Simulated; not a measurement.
# P4Er4, a composed functional: a self-consistent calculation at fixed positions

Program: an electronic-structure code (development build), plane waves with its own PAW datasets. The cell is a known structure type with other elements put in, then strained and with its atoms displaced. It was generated, and needn't be a real material.

## Input

Lengths are in Å, energies in eV and positions fractional. Keys for the starting density, mixing and convergence are left out.

```yaml
crystal:
  lattice:
    - [5.601512, -0.021519, 0.006708]
    - [-0.021519, 5.638326, -0.026219]
    - [0.006708, -0.026219, 5.577577]
  atoms:
    - { symbol: P, position: [0.150662, 0.162481, 0.108324] }
    - { symbol: P, position: [0.341462, 0.836765, 0.657489] }
    - { symbol: P, position: [0.618857, 0.339126, 0.831506] }
    - { symbol: P, position: [0.864452, 0.634412, 0.354849] }
    - { symbol: Er, position: [0.851219, 0.859064, 0.847731] }
    - { symbol: Er, position: [0.671213, 0.180669, 0.310899] }
    - { symbol: Er, position: [0.329049, 0.636753, 0.120689] }
    - { symbol: Er, position: [0.108196, 0.344043, 0.65849] }
kpoints:
  mp_grid: { grid: [3, 3, 3], shift: [0.5, 0.0, 0.5] }
magnetization:
  spin_polarized: false
scf:
  occupations: { method: gaussian, width: 0.0324 }
  lower_state_search: standard
hamiltonian:
  pseudopotentials: { kind: paw }
  xc: { exchange: r2scan, correlation: pbesol }
basis:
  ecutwfc: 500
```

## Result

- Free energy: -51485.4064 eV per cell, -6435.6758 eV per atom (its zero depends on the PAW datasets)
- Energy extrapolated to zero smearing: -51485.3787 eV per cell
- Valence electrons: 108
- k-points at the start of the run: 14
- Spin: not polarised

Electrons near each atom are the smooth valence density's integral over a sphere (radii in Å: P 1.39, Er 1.40). The spheres may overlap, only waves up to 11 Å⁻¹ are summed, and the values aren't ionic charges.

| Atom | Electrons |
|---|---|
| P 1 | 4.55 |
| P 2 | 4.40 |
| P 3 | 4.51 |
| P 4 | 4.51 |
| Er 5 | 19.98 |
| Er 6 | 19.97 |
| Er 7 | 19.98 |
| Er 8 | 20.03 |

Long-wave Fourier components of the smooth valence density, as its integral over the cell times exp(-iG·r), in electrons:

| h k l | d, Å | Re | Im |
|---|---|---|---|
| 0 1 0 | 5.638 | -3.60 | -4.28 |
| 1 0 0 | 5.601 | 7.91 | 2.49 |
| 0 0 1 | 5.577 | 7.74 | 1.93 |
| 1 -1 0 | 3.989 | -4.68 | 26.9 |
| 0 1 -1 | 3.984 | 5.53 | 21.9 |
| 1 1 0 | 3.959 | 6.38 | 23.8 |
| 1 0 1 | 3.957 | -2.25 | 22.6 |
| 1 0 -1 | 3.948 | -6.19 | -29.8 |
| 0 1 1 | 3.947 | -2.68 | 26.4 |
| 1 -1 1 | 3.257 | 8.15 | 31.1 |
| 1 1 -1 | 3.236 | 9.33 | 37.7 |
| 1 -1 -1 | 3.232 | 16.6 | -24.3 |
| 1 1 1 | 3.221 | 19.5 | -20.5 |
| 0 2 0 | 2.819 | -21.5 | 1.96 |

This state isn't known to be the ground state.
